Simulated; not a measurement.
# MgCl2, r2SCAN: a self-consistent calculation at fixed positions

Program: an electronic-structure code (development build), plane waves with its own PAW datasets. The cell matches entry 9009129 of the Crystallography Open Database, at 1.016 times its volume per atom.

## Input

Lengths are in Å, energies in eV and positions fractional. Keys for the starting density, mixing and convergence are left out.

```yaml
crystal:
  lattice:
    - [3.615033, 0.0, 0.0]
    - [-1.807516, 3.130713, 0.0]
    - [0.0, -2.087139, 5.894031]
  atoms:
    - { symbol: Mg, position: [0.0, 0.0, 0.0] }
    - { symbol: Cl, position: [0.25, 0.5, 0.75] }
    - { symbol: Cl, position: [0.75, 0.5, 0.25] }
kpoints:
  mp_grid: { grid: [6, 6, 3], shift: [0.0, 0.0, 0.0] }
magnetization:
  spin_polarized: false
scf:
  occupations: { method: fermi_dirac }
  lower_state_search: "off"
hamiltonian:
  pseudopotentials: { kind: paw }
  xc: r2scan
basis:
  ecutwfc: 500
```

## Result

- Free energy: -4099.8449 eV per cell, -1366.6150 eV per atom (its zero depends on the PAW datasets)
- Energy extrapolated to zero smearing: -4099.8449 eV per cell
- Valence electrons: 24
- k-points at the start of the run: 34
- Spin: not polarised

Electrons near each atom are the smooth valence density's integral over a sphere (radii in Å: Mg 1.40, Cl 1.28). The spheres may overlap, only waves up to 11 Å⁻¹ are summed, and the values aren't ionic charges.

| Atom | Electrons |
|---|---|
| Mg 1 | 8.89 |
| Cl 2 | 6.27 |
| Cl 3 | 6.27 |

Long-wave Fourier components of the smooth valence density, as its integral over the cell times exp(-iG·r), in electrons:

| h k l | d, Å | Re | Im |
|---|---|---|---|
| 0 0 1 | 5.894 | 8.70 | 0.00 |
| 0 1 -1 | 3.083 | 7.07 | 0.00 |
| 1 0 0 | 3.083 | 7.07 | 0.00 |
| 1 -1 0 | 3.083 | 7.07 | 0.00 |
| 0 1 0 | 2.951 | 0.09 | 0.00 |
| 1 0 -1 | 2.951 | 0.09 | 0.00 |
| 1 -1 1 | 2.951 | 0.09 | 0.00 |
| 0 0 2 | 2.947 | 0.14 | 0.00 |
| 0 1 -2 | 2.555 | 11.9 | 0.00 |
| 1 0 1 | 2.555 | 11.9 | 0.00 |
| 1 -1 -1 | 2.555 | 11.9 | 0.00 |
| 0 1 1 | 2.344 | 6.15 | 0.00 |
| 1 -1 2 | 2.344 | 6.15 | 0.00 |
| 1 0 -2 | 2.344 | 6.15 | 0.00 |

This state isn't known to be the ground state.
